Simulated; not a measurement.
# CuMn2P2O7Se, r2SCAN +U: a self-consistent calculation at fixed positions

Program: an electronic-structure code (development build), plane waves with its own PAW datasets. The cell is a crystal's, with a point defect. It was generated, and needn't be a real material.

## Input

Lengths are in Å, energies in eV and positions fractional. Keys for the starting density, mixing and convergence are left out.

```yaml
crystal:
  lattice:
    - [5.274839, -0.085253, 0.183147]
    - [2.020488, 5.135038, 0.10578]
    - [0.63415, 2.028128, 6.609257]
  atoms:
    - { symbol: Cu, position: [0.516401, 0.999678, 0.492503] }
    - { symbol: Mn, position: [0.228479, 0.739423, 0.190303] }
    - { symbol: Mn, position: [0.814667, 0.264394, 0.8267] }
    - { symbol: P, position: [0.889688, 0.317528, 0.280223] }
    - { symbol: P, position: [0.136164, 0.660969, 0.714587] }
    - { symbol: O, position: [0.183914, 0.334158, 0.32202] }
    - { symbol: O, position: [0.818821, 0.645378, 0.657186] }
    - { symbol: Se, position: [0.730751, 0.217518, 0.509514] }
    - { symbol: O, position: [0.265863, 0.773091, 0.520701] }
    - { symbol: O, position: [0.914176, 0.156378, 0.14137] }
    - { symbol: O, position: [0.129264, 0.873454, 0.850923] }
    - { symbol: O, position: [0.664674, 0.623451, 0.175677] }
    - { symbol: O, position: [0.330828, 0.348541, 0.836163] }
kpoints:
  mp_grid: { grid: [4, 4, 3], shift: [0.0, 0.5, 0.0] }
magnetization:
  spin_polarized: false
scf:
  occupations: { method: fermi_dirac }
  lower_state_search: "off"
hamiltonian:
  pseudopotentials: { kind: paw }
  xc: r2scan
  hubbard:
    projectors: all-electron-ortho-atomic
    sites:
      - { species: Cu, l: d, u_eff: 6.77 }
      - { species: Mn, l: d, u_eff: 6.67 }
basis:
  ecutwfc: 500
```

## Result

- Free energy: -25398.2399 eV per cell, -1953.7108 eV per atom (its zero depends on the PAW datasets)
- Energy extrapolated to zero smearing: -25398.1607 eV per cell
- Valence electrons: 117
- k-points at the start of the run: 24
- Spin: not polarised

Electrons near each atom are the smooth valence density's integral over a sphere (radii in Å: Cu 1.40, Mn 1.40, P 1.39, O 0.95, Se 1.40). The spheres may overlap, only waves up to 11 Å⁻¹ are summed, and the values aren't ionic charges.

| Atom | Electrons |
|---|---|
| Cu 1 | 19.05 |
| Mn 2 | 13.79 |
| Mn 3 | 13.97 |
| P 4 | 9.28 |
| P 5 | 7.72 |
| O 6 | 5.78 |
| O 7 | 5.66 |
| Se 8 | 16.40 |
| O 9 | 5.97 |
| O 10 | 5.98 |
| O 11 | 5.72 |
| O 12 | 5.74 |
| O 13 | 5.71 |

Eigenvalues of the Hubbard occupation matrices (for one spin):

- Cu 1 3d: 0.94 0.98 0.99 0.99 1.00
- Mn 2 3d: 0.05 0.06 0.59 0.99 1.00
- Mn 3 3d: 0.05 0.08 0.48 0.99 1.00

Long-wave Fourier components of the smooth valence density, as its integral over the cell times exp(-iG·r), in electrons:

| h k l | d, Å | Re | Im |
|---|---|---|---|
| 0 0 1 | 6.569 | -21.5 | -0.35 |
| 1 0 0 | 4.942 | -0.61 | 7.24 |
| 0 1 0 | 4.925 | 9.22 | -9.78 |
| 0 1 1 | 4.678 | -6.42 | 5.53 |
| 1 1 0 | 4.271 | 21.1 | -2.06 |
| 1 1 1 | 4.122 | 10.8 | -6.51 |
| 1 0 1 | 3.962 | 8.08 | -7.31 |
| 1 0 -1 | 3.937 | 32.4 | -12.2 |
| 0 1 -1 | 3.468 | -25.6 | 4.36 |
| 0 0 2 | 3.284 | 1.68 | -0.12 |
| 0 1 2 | 3.219 | 47.3 | -5.00 |
| 1 1 -1 | 3.209 | 20.4 | -7.04 |
| 1 1 2 | 3.025 | -13.1 | 3.27 |
| 1 -1 0 | 3.021 | -39.3 | 4.33 |

A later search on this cell and these settings reached a state 2.4 meV per atom lower, so the state above isn't the ground state.
